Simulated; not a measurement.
# Pb2Tl4Zr2S8, r2SCAN: a self-consistent calculation at fixed positions

Program: an electronic-structure code (development build), plane waves with its own PAW datasets. The cell is strained, with displaced atoms. It was generated, and needn't be a real material.

## Input

Lengths are in Å, energies in eV and positions fractional. Keys for the starting density, mixing and convergence are left out.

```yaml
crystal:
  lattice:
    - [-0.033186, 8.092254, -0.359649]
    - [7.406497, -4.077348, 0.09657]
    - [2.180627, 0.270421, -6.424154]
  atoms:
    - { symbol: Pb, position: [0.607356, 0.969353, 0.748162] }
    - { symbol: Pb, position: [0.386897, 0.00061, 0.270532] }
    - { symbol: Tl, position: [0.623832, 0.519625, 0.801952] }
    - { symbol: Tl, position: [0.14817, 0.547699, 0.702357] }
    - { symbol: Tl, position: [0.393284, 0.520841, 0.169596] }
    - { symbol: Tl, position: [0.896879, 0.527034, 0.220448] }
    - { symbol: Zr, position: [0.140943, 0.013844, 0.722985] }
    - { symbol: Zr, position: [0.851951, 0.00734, 0.238997] }
    - { symbol: S, position: [0.201328, 0.209122, 0.995066] }
    - { symbol: S, position: [0.006122, 0.818219, 0.464869] }
    - { symbol: S, position: [0.825483, 0.818445, 0.011593] }
    - { symbol: S, position: [0.001188, 0.196702, 0.524611] }
    - { symbol: S, position: [0.431633, 0.212817, 0.53848] }
    - { symbol: S, position: [0.226248, 0.782746, 0.976399] }
    - { symbol: S, position: [0.551833, 0.778524, 0.489706] }
    - { symbol: S, position: [0.810108, 0.21876, 0.999267] }
kpoints:
  mp_grid: { grid: [3, 3, 3], shift: [0.5, 0.0, 0.5] }
magnetization:
  spin_polarized: false
scf:
  occupations: { method: fermi_dirac }
  lower_state_search: "off"
hamiltonian:
  pseudopotentials: { kind: paw }
  xc: r2scan
basis:
  ecutwfc: 500
```

## Result

- Free energy: -85325.4732 eV per cell, -5332.8421 eV per atom (its zero depends on the PAW datasets)
- Energy extrapolated to zero smearing: -85325.4721 eV per cell
- Valence electrons: 152
- k-points at the start of the run: 14
- Spin: not polarised

Electrons near each atom are the smooth valence density's integral over a sphere (radii in Å: Pb 1.40, Tl 1.40, Zr 1.40, S 1.32). The spheres may overlap, only waves up to 11 Å⁻¹ are summed, and the values aren't ionic charges.

| Atom | Electrons |
|---|---|
| Pb 1 | 11.95 |
| Pb 2 | 11.90 |
| Tl 3 | 11.22 |
| Tl 4 | 11.24 |
| Tl 5 | 11.21 |
| Tl 6 | 11.29 |
| Zr 7 | 10.26 |
| Zr 8 | 10.22 |
| S 9 | 5.37 |
| S 10 | 5.39 |
| S 11 | 5.51 |
| S 12 | 5.37 |
| S 13 | 5.59 |
| S 14 | 5.44 |
| S 15 | 5.50 |
| S 16 | 5.47 |

Long-wave Fourier components of the smooth valence density, as its integral over the cell times exp(-iG·r), in electrons:

| h k l | d, Å | Re | Im |
|---|---|---|---|
| 1 -1 0 | 7.096 | 2.50 | 3.28 |
| 0 1 0 | 6.968 | 11.6 | 8.43 |
| 1 0 0 | 6.874 | 0.31 | -2.77 |
| 0 0 1 | 6.380 | 5.30 | 1.56 |
| 0 1 1 | 5.758 | -10.4 | -0.08 |
| 1 0 1 | 5.360 | 2.85 | 2.24 |
| 1 -1 -1 | 4.979 | 6.18 | -0.36 |
| 1 -1 1 | 4.541 | 1.30 | 3.20 |
| 1 0 -1 | 4.202 | -3.80 | 7.59 |
| 1 -2 0 | 4.091 | -1.98 | 5.87 |
| 0 1 -1 | 4.077 | -8.26 | 0.48 |
| 2 -1 0 | 4.034 | -8.01 | 0.08 |
| 1 1 1 | 4.006 | 9.59 | 1.35 |
| 1 1 0 | 3.963 | -3.41 | -0.85 |

This state isn't known to be the ground state.
